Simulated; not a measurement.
# AgSb, PBEsol: a self-consistent calculation at fixed positions

Program: an electronic-structure code (development build), plane waves with its own PAW datasets. The cell is a known structure type with other elements put in, then strained and with its atoms displaced. It was generated, and needn't be a real material.

## Input

Lengths are in Å, energies in eV and positions fractional. Keys for the starting density, mixing and convergence are left out.

```yaml
crystal:
  lattice:
    - [0.007496, 3.109378, 3.135859]
    - [3.164375, -0.013281, 3.156636]
    - [3.152997, 3.118777, -0.001903]
  atoms:
    - { symbol: Ag, position: [0.005492, 0.012024, 0.972603] }
    - { symbol: Sb, position: [0.233729, 0.242254, 0.282837] }
kpoints:
  mp_grid: { grid: [5, 5, 5], shift: [0.0, 0.5, 0.0] }
magnetization:
  spin_polarized: false
scf:
  occupations: { method: fermi_dirac, width: 0.1098 }
  lower_state_search: "off"
hamiltonian:
  pseudopotentials: { kind: paw }
  xc: pbesol
basis:
  ecutwfc: 420
```

## Result

- Free energy: -13929.2742 eV per cell, -6964.6371 eV per atom (its zero depends on the PAW datasets)
- Energy extrapolated to zero smearing: -13929.2407 eV per cell
- Valence electrons: 34
- k-points at the start of the run: 63
- Spin: not polarised

Electrons near each atom are the smooth valence density's integral over a sphere (radii in Å: Ag 1.40, Sb 1.40). The spheres may overlap, only waves up to 11 Å⁻¹ are summed, and the values aren't ionic charges.

| Atom | Electrons |
|---|---|
| Ag 1 | 18.14 |
| Sb 2 | 13.06 |

Long-wave Fourier components of the smooth valence density, as its integral over the cell times exp(-iG·r), in electrons:

| h k l | d, Å | Re | Im |
|---|---|---|---|
| 0 1 0 | 3.644 | 14.7 | -11.2 |
| 0 0 1 | 3.627 | 11.9 | -7.44 |
| 1 1 1 | 3.624 | 14.7 | 11.0 |
| 1 0 0 | 3.612 | 15.1 | -10.5 |
| 0 1 1 | 3.155 | 3.89 | 2.71 |
| 1 1 0 | 3.147 | 3.86 | -2.81 |
| 1 0 1 | 3.121 | 3.74 | 2.73 |
| 1 2 1 | 2.235 | 16.3 | -0.17 |
| 0 1 -1 | 2.224 | 15.6 | -0.68 |
| 1 0 -1 | 2.221 | 15.6 | 0.04 |
| 1 -1 0 | 2.220 | 16.1 | 0.75 |
| 1 1 2 | 2.217 | 15.6 | 0.51 |
| 2 1 1 | 2.208 | 16.0 | 0.57 |
| 0 2 1 | 1.905 | 8.35 | 5.66 |

This state isn't known to be the ground state.
